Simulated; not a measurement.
# Ce2MnAl3, RPBE: a self-consistent calculation at fixed positions

Program: an electronic-structure code (development build), plane waves with its own PAW datasets. The cell is a known structure type with other elements put in, at an estimated volume. It was generated, and needn't be a real material.

## Input

Lengths are in Å, energies in eV and positions fractional. Keys for the starting density, mixing and convergence are left out.

```yaml
crystal:
  lattice:
    - [0.0, 3.66033342, 0.0]
    - [3.98491188, 0.0, 0.0]
    - [1.99245644, 1.83016671, -6.62042585]
  atoms:
    - { symbol: Ce, position: [0.35332, 0.35332, 0.29336] }
    - { symbol: Ce, position: [0.64668, 0.64668, 0.70664] }
    - { symbol: Mn, position: [0.0, 0.0, 0.0] }
    - { symbol: Al, position: [0.0, 0.5, 0.0] }
    - { symbol: Al, position: [0.1638, 0.1638, 0.6724] }
    - { symbol: Al, position: [0.8362, 0.8362, 0.3276] }
kpoints:
  mp_grid: { grid: [5, 5, 3], shift: [0.0, 0.5, 0.0] }
magnetization:
  spin_polarized: false
scf:
  occupations: { method: fermi_dirac }
  lower_state_search: "off"
hamiltonian:
  pseudopotentials: { kind: paw }
  xc: rpbe
basis:
  ecutwfc: 420
```

## Result

- Free energy: -18687.4231 eV per cell, -3114.5705 eV per atom (its zero depends on the PAW datasets)
- Energy extrapolated to zero smearing: -18687.2810 eV per cell
- Valence electrons: 48
- k-points at the start of the run: 38
- Spin: not polarised

Electrons near each atom are the smooth valence density's integral over a sphere (radii in Å: Ce 1.40, Mn 1.40, Al 1.40). The spheres may overlap, only waves up to 11 Å⁻¹ are summed, and the values aren't ionic charges.

| Atom | Electrons |
|---|---|
| Ce 1 | 9.84 |
| Ce 2 | 9.84 |
| Mn 3 | 15.39 |
| Al 4 | 3.69 |
| Al 5 | 2.89 |
| Al 6 | 2.89 |

Long-wave Fourier components of the smooth valence density, as its integral over the cell times exp(-iG·r), in electrons:

| h k l | d, Å | Re | Im |
|---|---|---|---|
| 0 0 1 | 6.620 | 8.76 | 0.00 |
| 0 1 0 | 3.816 | 4.12 | 0.00 |
| 0 1 1 | 3.816 | 4.12 | 0.00 |
| 1 0 0 | 3.528 | 6.36 | 0.00 |
| 1 0 1 | 3.528 | 6.36 | 0.00 |
| 0 0 2 | 3.310 | 2.00 | 0.00 |
| 0 1 2 | 2.958 | 17.1 | 0.00 |
| 0 1 -1 | 2.958 | 17.1 | 0.00 |
| 1 0 2 | 2.817 | 17.2 | 0.00 |
| 1 0 -1 | 2.817 | 17.2 | 0.00 |
| 1 1 1 | 2.696 | 17.3 | 0.00 |
| 1 -1 0 | 2.696 | 17.3 | 0.00 |
| 1 1 0 | 2.497 | 7.25 | 0.00 |
| 1 1 2 | 2.497 | 7.25 | 0.00 |

This state isn't known to be the ground state.
